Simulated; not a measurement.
# Cl6Np2, PBE +U: a self-consistent calculation at fixed positions

Program: an electronic-structure code (development build), plane waves with its own PAW datasets. The cell is a known structure type with other elements put in, at an estimated volume. It was generated, and needn't be a real material.

## Input

Lengths are in Å, energies in eV and positions fractional. Keys for the starting density, mixing and convergence are left out.

```yaml
crystal:
  lattice:
    - [3.40337681, 5.87230086, 0.0]
    - [3.40337681, -5.87230086, 0.0]
    - [2.27012182, 0.0, -5.91386923]
  atoms:
    - { symbol: Cl, position: [0.211, 0.211, 0.753] }
    - { symbol: Cl, position: [0.789, 0.789, 0.247] }
    - { symbol: Np, position: [0.166, 0.834, 0.0], spin: 3.0 }
    - { symbol: Np, position: [0.834, 0.166, 0.0], spin: -3.0 }
    - { symbol: Cl, position: [0.408, 0.05, 0.24] }
    - { symbol: Cl, position: [0.95, 0.592, 0.76] }
    - { symbol: Cl, position: [0.592, 0.95, 0.76] }
    - { symbol: Cl, position: [0.05, 0.408, 0.24] }
kpoints:
  mp_grid: { grid: [3, 3, 3], shift: [0.0, 0.0, 0.0] }
magnetization:
  spin_polarized: true
scf:
  occupations: { method: gaussian, width: 0.0808 }
hamiltonian:
  pseudopotentials: { kind: paw }
  xc: pbe
  hubbard:
    projectors: all-electron-ortho-atomic
    sites:
      - { species: Np, l: f, u_eff: 3.71 }
      - { species: Cl, l: p, u_eff: 0.0 }
    v: [{ species: [Np, Cl], l: [f, p], v: 0.55, r_cut: 3.051 }]
basis:
  ecutwfc: 420
```

## Result

- Free energy: -35618.1458 eV per cell, -4452.2682 eV per atom (its zero depends on the PAW datasets)
- Energy extrapolated to zero smearing: -35618.1458 eV per cell
- Valence electrons: 72
- k-points at the start of the run: 10
- Spin: collinear
- Total spin moment of the cell: about 0.0 μB

Electrons near each atom are the smooth valence density's integral over a sphere (radii in Å: Cl 1.28, Np 1.40). The spheres may overlap, only waves up to 11 Å⁻¹ are summed, and the values aren't ionic charges. The spin moments are the program's own, from other spheres that don't overlap.

| Atom | Electrons | Spin moment, μB |
|---|---|---|
| Cl 1 | 6.34 | 0.00 |
| Cl 2 | 6.34 | 0.00 |
| Np 3 | 12.27 | 3.50 |
| Np 4 | 12.27 | -3.50 |
| Cl 5 | 6.35 | 0.00 |
| Cl 6 | 6.35 | 0.00 |
| Cl 7 | 6.35 | 0.00 |
| Cl 8 | 6.35 | 0.00 |

Long-wave Fourier components of the smooth valence density, as the integral over the cell of the density times exp(-iG·r), in electrons:

| h k l | d, Å | Re | Im |
|---|---|---|---|
| 0 0 1 | 5.914 | 25.0 | 0.00 |
| 1 -1 0 | 5.872 | -14.4 | 0.00 |
| 0 1 0 | 5.589 | 15.5 | 0.00 |
| 1 0 0 | 5.589 | 15.5 | 0.00 |
| 0 1 1 | 4.907 | 12.0 | 0.00 |
| 1 0 1 | 4.907 | 12.0 | 0.00 |
| 1 -1 1 | 4.167 | -9.86 | 0.00 |
| 1 -1 -1 | 4.167 | -9.86 | 0.00 |
| 0 1 -1 | 3.543 | 7.34 | 0.00 |
| 1 0 -1 | 3.543 | 7.34 | 0.00 |
| 1 1 1 | 3.343 | 13.5 | 0.00 |
| 1 -2 0 | 3.333 | -15.2 | 0.00 |
| 2 -1 0 | 3.333 | -15.2 | 0.00 |
| 1 1 0 | 3.177 | -7.10 | 0.00 |

This state isn't known to be the ground state. An open f shell has many self-consistent states, and a run often ends in a higher one.
